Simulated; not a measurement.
# BClO4, a composed functional: a self-consistent calculation at fixed positions

Program: an electronic-structure code (development build), plane waves with its own PAW datasets. The cell is a known structure type with other elements put in, at an estimated volume. It was generated, and needn't be a real material.

## Input

Lengths are in Å, energies in eV and positions fractional. Keys for the starting density, mixing and convergence are left out.

```yaml
crystal:
  lattice:
    - [0.0, 3.404314, 3.404314]
    - [3.404314, 0.0, 3.404314]
    - [3.404314, 3.404314, 0.0]
  atoms:
    - { symbol: B, position: [0.5, 0.5, 0.5] }
    - { symbol: Cl, position: [0.0, 0.0, 0.0] }
    - { symbol: O, position: [0.127, 0.127, 0.127] }
    - { symbol: O, position: [0.619, 0.127, 0.127] }
    - { symbol: O, position: [0.127, 0.127, 0.619] }
    - { symbol: O, position: [0.127, 0.619, 0.127] }
kpoints:
  mp_grid: { grid: [3, 3, 3], shift: [0, 0, 0] }
magnetization:
  spin_polarized: false
scf:
  occupations: { method: fermi_dirac, width: 0.015 }
hamiltonian:
  pseudopotentials: { kind: paw }
  xc:
    exchange: pbe
    correlation: pbe
    exx: { coeff: 0.432, omega: 0.239 }
basis:
  ecutwfc: 420
```

## Result

The hybrid ran on the mesh above. Its free energy and density were then corrected to a 5×5×5 mesh, by adding the change that a PBE run showed between the two meshes.

- Free energy: -3487.7552 eV per cell, -581.2925 eV per atom (its zero depends on the PAW datasets)
- Valence electrons: 34
- k-points at the start of the run: 4
- Spin: not polarised

Electrons near each atom are the smooth valence density's integral over a sphere (radii in Å: B 1.15, Cl 1.28, O 0.95). The spheres may overlap, only waves up to 11 Å⁻¹ are summed, and the values aren't ionic charges.

| Atom | Electrons |
|---|---|
| B 1 | 1.60 |
| Cl 2 | 9.88 |
| O 3 | 5.89 |
| O 4 | 5.89 |
| O 5 | 5.89 |
| O 6 | 5.89 |

Long-wave Fourier components of the smooth valence density, as its integral over the cell times exp(-iG·r), in electrons:

| h k l | d, Å | Re | Im |
|---|---|---|---|
| 0 0 1 | 3.931 | 9.58 | -7.45 |
| 0 1 0 | 3.931 | 9.58 | -7.45 |
| 1 0 0 | 3.931 | 9.58 | -7.45 |
| 1 1 1 | 3.931 | 9.58 | 7.45 |
| 0 1 1 | 3.404 | 4.31 | 0.00 |
| 1 0 1 | 3.404 | 4.31 | 0.00 |
| 1 1 0 | 3.404 | 4.31 | 0.00 |
| 0 1 -1 | 2.407 | 2.43 | 0.00 |
| 1 0 -1 | 2.407 | 2.43 | 0.00 |
| 1 1 2 | 2.407 | 2.43 | 0.00 |
| 1 2 1 | 2.407 | 2.43 | 0.00 |
| 1 -1 0 | 2.407 | 2.43 | 0.00 |
| 2 1 1 | 2.407 | 2.43 | 0.00 |
| 0 1 2 | 2.053 | -3.49 | -4.49 |

This state isn't known to be the ground state.
